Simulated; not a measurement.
# HgSnNa2S4, a composed functional: a self-consistent calculation at fixed positions

Program: an electronic-structure code (development build), plane waves with its own PAW datasets. The cell is a known structure type with other elements put in, then strained and with its atoms displaced. It was generated, and needn't be a real material.

## Input

Lengths are in Å, energies in eV and positions fractional. Keys for the starting density, mixing and convergence are left out.

```yaml
crystal:
  lattice:
    - [4.50556, 4.579687, 0.088767]
    - [4.680994, -4.752532, 0.047698]
    - [4.53156, -0.106938, -4.539796]
  atoms:
    - { symbol: Hg, position: [0.018445, 0.978173, 0.481813] }
    - { symbol: Sn, position: [0.266417, 0.793134, 0.948163] }
    - { symbol: Na, position: [0.789108, 0.196066, 0.04106] }
    - { symbol: Na, position: [0.576747, 0.50984, 0.50404] }
    - { symbol: S, position: [0.526876, 0.842601, 0.020499] }
    - { symbol: S, position: [0.147852, 0.394323, 0.029882] }
    - { symbol: S, position: [0.296918, 0.08722, 0.562926] }
    - { symbol: S, position: [0.930468, 0.664041, 0.451213] }
kpoints:
  mp_grid: { grid: [4, 4, 4], shift: [0.0, 0.5, 0.0] }
magnetization:
  spin_polarized: false
scf:
  occupations: { method: methfessel_paxton, width: 0.0134 }
  lower_state_search: "off"
hamiltonian:
  pseudopotentials: { kind: paw }
  xc: { exchange: { pbe: 0.27, rpbe: 0.73 }, correlation: pbesol }
basis:
  ecutwfc: 420
```

## Result

- Free energy: -26491.3421 eV per cell, -3311.4178 eV per atom (its zero depends on the PAW datasets)
- Energy extrapolated to zero smearing: -26491.3421 eV per cell
- Valence electrons: 76
- k-points at the start of the run: 32
- Spin: not polarised

Electrons near each atom are the smooth valence density's integral over a sphere (radii in Å: Hg 1.40, Sn 1.40, Na 1.40, S 1.32). The spheres may overlap, only waves up to 11 Å⁻¹ are summed, and the values aren't ionic charges.

| Atom | Electrons |
|---|---|
| Hg 1 | 18.82 |
| Sn 2 | 12.95 |
| Na 3 | 8.22 |
| Na 4 | 8.43 |
| S 5 | 5.73 |
| S 6 | 5.39 |
| S 7 | 5.66 |
| S 8 | 5.52 |

Long-wave Fourier components of the smooth valence density, as its integral over the cell times exp(-iG·r), in electrons:

| h k l | d, Å | Re | Im |
|---|---|---|---|
| 0 1 0 | 5.438 | 15.0 | 9.03 |
| 0 1 1 | 5.367 | -8.85 | 0.63 |
| 1 0 0 | 5.335 | 11.7 | -7.45 |
| 1 0 1 | 5.204 | -6.64 | -10.3 |
| 1 -1 0 | 4.663 | 4.63 | -4.84 |
| 0 0 1 | 4.606 | -5.69 | -1.14 |
| 1 1 1 | 4.590 | -3.30 | -0.58 |
| 0 2 1 | 3.335 | -33.5 | 7.26 |
| 1 1 0 | 3.299 | 24.2 | -7.63 |
| 1 -1 -1 | 3.293 | -36.7 | 22.1 |
| 1 -1 1 | 3.261 | -32.0 | 17.9 |
| 2 0 1 | 3.211 | -28.2 | 1.61 |
| 1 1 2 | 3.206 | 21.8 | -0.83 |
| 1 -2 -1 | 2.835 | -9.96 | 5.17 |

This state isn't known to be the ground state.
